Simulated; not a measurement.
# B4Ag4O4H4, a composed functional: a self-consistent calculation at fixed positions

Program: an electronic-structure code (development build), plane waves with its own PAW datasets. The cell is a known structure type with other elements put in, at an estimated volume, with no exact symmetry. It was generated, and needn't be a real material.

## Input

Lengths are in Å, energies in eV and positions fractional. Keys for the starting density, mixing and convergence are left out.

```yaml
crystal:
  lattice:
    - [5.43848982, -0.00206014, -0.00074261]
    - [-0.00247736, 6.54008253, 0.00610955]
    - [-2.0262751, 0.00524616, 4.78944865]
  atoms:
    - { symbol: B, position: [0.369073, 0.400663, 0.744026] }
    - { symbol: B, position: [0.11797, 0.880217, 0.246884] }
    - { symbol: B, position: [0.652299, 0.612569, 0.28628] }
    - { symbol: B, position: [0.863007, 0.116343, 0.733379] }
    - { symbol: Ag, position: [0.249437, 0.119489, 0.976299] }
    - { symbol: Ag, position: [0.232418, 0.619864, 0.011409] }
    - { symbol: Ag, position: [0.745458, 0.884092, 0.024852] }
    - { symbol: Ag, position: [0.756088, 0.373233, 0.992219] }
    - { symbol: O, position: [0.157125, 0.346847, 0.169145] }
    - { symbol: O, position: [0.326071, 0.855122, 0.804176] }
    - { symbol: O, position: [0.836688, 0.638257, 0.812182] }
    - { symbol: O, position: [0.65184, 0.135883, 0.18631] }
    - { symbol: H, position: [0.210345, 0.369382, 0.400714] }
    - { symbol: H, position: [0.297594, 0.860001, 0.631224] }
    - { symbol: H, position: [0.783908, 0.627215, 0.617423] }
    - { symbol: H, position: [0.708589, 0.125319, 0.387502] }
kpoints:
  mp_grid: { grid: [4, 3, 4], shift: [0.5, 0.0, 0.5] }
magnetization:
  spin_polarized: false
scf:
  occupations: { method: fermi_dirac }
  lower_state_search: "off"
hamiltonian:
  pseudopotentials: { kind: paw }
  xc: { exchange: { b88: 0.43, rpw86: 0.57 }, correlation: pbe }
basis:
  ecutwfc: 420
```

## Result

- Free energy: -33453.9573 eV per cell, -2090.8723 eV per atom (its zero depends on the PAW datasets)
- Energy extrapolated to zero smearing: -33453.8470 eV per cell
- Valence electrons: 116
- k-points at the start of the run: 24
- Spin: not polarised

Electrons near each atom are the smooth valence density's integral over a sphere (radii in Å: B 1.15, Ag 1.40, O 0.95, H 0.66). The spheres may overlap, only waves up to 11 Å⁻¹ are summed, and the values aren't ionic charges.

| Atom | Electrons |
|---|---|
| B 1 | 2.56 |
| B 2 | 2.67 |
| B 3 | 2.41 |
| B 4 | 2.58 |
| Ag 5 | 18.73 |
| Ag 6 | 18.62 |
| Ag 7 | 18.66 |
| Ag 8 | 18.65 |
| O 9 | 5.83 |
| O 10 | 6.02 |
| O 11 | 5.93 |
| O 12 | 5.94 |
| H 13 | 0.77 |
| H 14 | 1.44 |
| H 15 | 1.18 |
| H 16 | 1.09 |

Long-wave Fourier components of the smooth valence density, as its integral over the cell times exp(-iG·r), in electrons:

| h k l | d, Å | Re | Im |
|---|---|---|---|
| 0 1 0 | 6.540 | 0.83 | -0.69 |
| 1 0 0 | 5.008 | 2.37 | 0.17 |
| 0 0 1 | 4.789 | 68.3 | 0.11 |
| 1 0 -1 | 4.429 | -0.87 | -0.79 |
| 1 1 0 | 3.976 | -4.48 | 0.95 |
| 1 -1 0 | 3.976 | -5.73 | -0.28 |
| 0 1 1 | 3.867 | -6.20 | -2.00 |
| 0 1 -1 | 3.861 | 7.21 | -0.76 |
| 1 -1 -1 | 3.670 | -15.6 | 0.32 |
| 1 1 -1 | 3.665 | -15.1 | 0.31 |
| 0 2 0 | 3.270 | -0.41 | -0.41 |
| 1 0 1 | 2.937 | 4.78 | -0.37 |
| 1 2 0 | 2.738 | -28.1 | -0.07 |
| 1 -2 0 | 2.738 | 27.1 | 1.30 |

This state isn't known to be the ground state.
